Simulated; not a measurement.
# FeAg2S4Sb, r2SCAN: a self-consistent calculation at fixed positions

Program: an electronic-structure code (development build), plane waves with its own PAW datasets. The cell is a known structure type with other elements put in, at an estimated volume. It was generated, and needn't be a real material.

## Input

Lengths are in Å, energies in eV and positions fractional. Keys for the starting density, mixing and convergence are left out.

```yaml
crystal:
  lattice:
    - [-3.32316674, 3.32316674, 4.07215746]
    - [3.32316674, -3.32316674, 4.07215746]
    - [3.32316674, 3.32316674, -4.07215746]
  atoms:
    - { symbol: Fe, position: [0.0, 0.0, 0.0] }
    - { symbol: Ag, position: [0.75, 0.25, 0.5] }
    - { symbol: Ag, position: [0.25, 0.75, 0.5] }
    - { symbol: S, position: [0.857, 0.459, 0.0] }
    - { symbol: S, position: [0.541, 0.541, 0.398] }
    - { symbol: S, position: [0.459, 0.857, 0.0] }
    - { symbol: S, position: [0.143, 0.143, 0.602] }
    - { symbol: Sb, position: [0.5, 0.5, 0.0] }
kpoints:
  mp_grid: { grid: [4, 4, 4], shift: [0.0, 0.0, 0.0] }
magnetization:
  spin_polarized: true
scf:
  occupations: { method: cold, width: 0.0438 }
hamiltonian:
  pseudopotentials: { kind: paw }
  xc: r2scan
basis:
  ecutwfc: 500
```

## Result

- Free energy: -29814.3780 eV per cell, -3726.7973 eV per atom (its zero depends on the PAW datasets)
- Energy extrapolated to zero smearing: -29814.3780 eV per cell
- Valence electrons: 93
- k-points at the start of the run: 36 (the crystal's symmetry wasn't imposed)
- Spin: collinear
- Total spin moment of the cell: about 3.2 μB

Electrons near each atom are the smooth valence density's integral over a sphere (radii in Å: Fe 1.40, Ag 1.40, S 1.32, Sb 1.40). The spheres may overlap, only waves up to 11 Å⁻¹ are summed, and the values aren't ionic charges. The spin moments are the program's own, from other spheres that don't overlap.

| Atom | Electrons | Spin moment, μB |
|---|---|---|
| Fe 1 | 14.71 | 3.13 |
| Ag 2 | 18.10 | 0.00 |
| Ag 3 | 18.10 | 0.00 |
| S 4 | 5.46 | 0.01 |
| S 5 | 5.46 | 0.01 |
| S 6 | 5.46 | 0.01 |
| S 7 | 5.46 | 0.01 |
| Sb 8 | 13.54 | 0.00 |

Long-wave Fourier components of the smooth valence density, as its integral over the cell times exp(-iG·r), in electrons:

| h k l | d, Å | Re | Im |
|---|---|---|---|
| 0 1 0 | 5.149 | -1.17 | 0.00 |
| 0 1 -1 | 5.149 | -1.16 | 0.00 |
| 1 0 0 | 5.149 | -1.16 | 0.00 |
| 1 0 -1 | 5.149 | -1.17 | 0.00 |
| 0 0 1 | 4.700 | -4.91 | 0.00 |
| 1 -1 0 | 4.700 | -4.91 | 0.00 |
| 1 1 -1 | 4.072 | -12.4 | 0.00 |
| 1 -1 1 | 3.323 | 38.7 | 0.00 |
| 1 -1 -1 | 3.323 | 38.7 | 0.00 |
| 1 1 0 | 3.078 | 45.8 | -9.09 |
| 0 2 -1 | 3.078 | 45.8 | 9.09 |
| 1 1 -2 | 3.078 | 45.8 | -9.09 |
| 2 0 -1 | 3.078 | 45.8 | 9.09 |
| 1 0 1 | 2.792 | 3.96 | 4.56 |

This state isn't known to be the ground state.
